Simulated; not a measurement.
# Br4Ce2, r2SCAN: a self-consistent calculation at fixed positions

Program: an electronic-structure code (development build), plane waves with its own PAW datasets. The cell is a known structure type with other elements put in, at an estimated volume. It was generated, and needn't be a real material.

## Input

Lengths are in Å, energies in eV and positions fractional. Keys for the starting density, mixing and convergence are left out.

```yaml
crystal:
  lattice:
    - [6.731242, 0.0, 0.0]
    - [0.0, 7.024661, 0.0]
    - [0.0, 0.0, 4.439103]
  atoms:
    - { symbol: Br, position: [0.275, 0.325, 0.0] }
    - { symbol: Br, position: [0.725, 0.675, 0.0] }
    - { symbol: Br, position: [0.775, 0.175, 0.5] }
    - { symbol: Br, position: [0.225, 0.825, 0.5] }
    - { symbol: Ce, position: [0.0, 0.0, 0.0] }
    - { symbol: Ce, position: [0.5, 0.5, 0.5] }
kpoints:
  mp_grid: { grid: [3, 3, 4], shift: [0.0, 0.0, 0.5] }
magnetization:
  spin_polarized: false
scf:
  occupations: { method: fermi_dirac }
  lower_state_search: standard
hamiltonian:
  pseudopotentials: { kind: paw }
  xc: r2scan
basis:
  ecutwfc: 500
```

## Result

- Free energy: -24360.6710 eV per cell, -4060.1118 eV per atom (its zero depends on the PAW datasets)
- Energy extrapolated to zero smearing: -24360.3508 eV per cell
- Valence electrons: 52
- k-points at the start of the run: 8
- Spin: not polarised

Electrons near each atom are the smooth valence density's integral over a sphere (radii in Å: Br 1.40, Ce 1.40). The spheres may overlap, only waves up to 11 Å⁻¹ are summed, and the values aren't ionic charges.

| Atom | Electrons |
|---|---|
| Br 1 | 6.20 |
| Br 2 | 6.20 |
| Br 3 | 6.20 |
| Br 4 | 6.20 |
| Ce 5 | 9.36 |
| Ce 6 | 9.36 |

Long-wave Fourier components of the smooth valence density, as its integral over the cell times exp(-iG·r), in electrons:

| h k l | d, Å | Re | Im |
|---|---|---|---|
| 1 1 0 | 4.860 | 17.3 | 0.00 |
| 1 -1 0 | 4.860 | 17.3 | 0.00 |
| 0 1 1 | 3.753 | 5.20 | 0.00 |
| 0 1 -1 | 3.753 | 5.20 | 0.00 |
| 1 0 1 | 3.706 | 9.84 | 0.00 |
| 1 0 -1 | 3.706 | 9.84 | 0.00 |
| 0 2 0 | 3.512 | 2.99 | 0.00 |
| 2 0 0 | 3.366 | -2.16 | 0.00 |
| 1 1 1 | 3.278 | -11.8 | 0.00 |
| 1 1 -1 | 3.278 | -11.8 | 0.00 |
| 1 -1 1 | 3.278 | 11.8 | 0.00 |
| 1 -1 -1 | 3.278 | 11.8 | 0.00 |
| 1 2 0 | 3.114 | 9.90 | 0.00 |
| 1 -2 0 | 3.114 | -9.90 | 0.00 |

This state isn't known to be the ground state.
